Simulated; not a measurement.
# Co2C2O6, r2SCAN +U: a self-consistent calculation at fixed positions

Program: an electronic-structure code (development build), plane waves with its own PAW datasets. The cell is strained, with displaced atoms. It was generated, and needn't be a real material.

## Input

Lengths are in Å, energies in eV and positions fractional. Keys for the starting density, mixing and convergence are left out.

```yaml
crystal:
  lattice:
    - [4.634596, 0.006922, -0.004192]
    - [-2.311303, 3.998984, -0.0034]
    - [-2.319787, 1.323895, 4.960248]
  atoms:
    - { symbol: Co, position: [0.035901, 0.019743, 0.021335], spin: 3.0 }
    - { symbol: Co, position: [0.502754, 0.522074, 0.489934], spin: -3.0 }
    - { symbol: C, position: [0.248778, 0.768715, 0.772155] }
    - { symbol: C, position: [0.756489, 0.224352, 0.250045] }
    - { symbol: O, position: [0.530354, 0.742035, 0.748689] }
    - { symbol: O, position: [0.262531, 0.056918, 0.771725] }
    - { symbol: O, position: [0.961603, 0.46119, 0.75164] }
    - { symbol: O, position: [0.506598, 0.215403, 0.268007] }
    - { symbol: O, position: [0.741476, 0.994633, 0.233632] }
    - { symbol: O, position: [0.015409, 0.528877, 0.23961] }
kpoints:
  mp_grid: { grid: [5, 5, 4], shift: [0.0, 0.5, 0.5] }
magnetization:
  spin_polarized: true
scf:
  occupations: { method: fermi_dirac }
hamiltonian:
  pseudopotentials: { kind: paw }
  xc: r2scan
  hubbard:
    projectors: all-electron-ortho-atomic
    sites:
      - { species: Co, l: d, u_eff: 2.21 }
      - { species: O, l: p, u_eff: 0.0 }
    v: [{ species: [Co, O], l: [d, p], v: 0.73, r_cut: 2.385 }]
basis:
  ecutwfc: 500
```

## Result

- Free energy: -14171.7847 eV per cell, -1417.1785 eV per atom (its zero depends on the PAW datasets)
- Energy extrapolated to zero smearing: -14171.7847 eV per cell
- Valence electrons: 78
- k-points at the start of the run: 50
- Spin: collinear
- Total spin moment of the cell: about 0.0 μB

Electrons near each atom are the smooth valence density's integral over a sphere (radii in Å: Co 1.39, C 1.06, O 0.95). The spheres may overlap, only waves up to 11 Å⁻¹ are summed, and the values aren't ionic charges. The spin moments are the program's own, from other spheres that don't overlap.

| Atom | Electrons | Spin moment, μB |
|---|---|---|
| Co 1 | 16.47 | 2.55 |
| Co 2 | 16.23 | -2.57 |
| C 3 | 5.06 | 0.00 |
| C 4 | 7.45 | 0.00 |
| O 5 | 5.82 | 0.00 |
| O 6 | 5.98 | 0.00 |
| O 7 | 5.88 | 0.00 |
| O 8 | 6.22 | 0.01 |
| O 9 | 6.44 | 0.00 |
| O 10 | 6.01 | 0.00 |

Long-wave Fourier components of the smooth valence density, as the integral over the cell of the density times exp(-iG·r), in electrons:

| h k l | d, Å | Re | Im |
|---|---|---|---|
| 0 0 1 | 4.960 | 1.37 | -2.97 |
| 1 0 0 | 3.874 | -0.97 | -0.89 |
| 1 -1 -1 | 3.868 | -0.71 | -4.07 |
| 0 1 0 | 3.868 | 1.41 | -1.61 |
| 1 0 -1 | 3.538 | 15.6 | -2.54 |
| 1 -1 0 | 3.527 | 13.3 | 0.24 |
| 0 1 1 | 3.521 | 16.5 | -5.42 |
| 0 1 -1 | 2.728 | 32.4 | -0.29 |
| 1 -1 -2 | 2.726 | 31.3 | 1.68 |
| 1 0 1 | 2.725 | 33.5 | -4.21 |
| 0 0 2 | 2.480 | -4.10 | -0.50 |
| 1 0 -2 | 2.394 | -1.53 | 1.64 |
| 1 -1 1 | 2.389 | -0.07 | -1.35 |
| 0 1 2 | 2.385 | -0.71 | -1.91 |

This state isn't known to be the ground state.
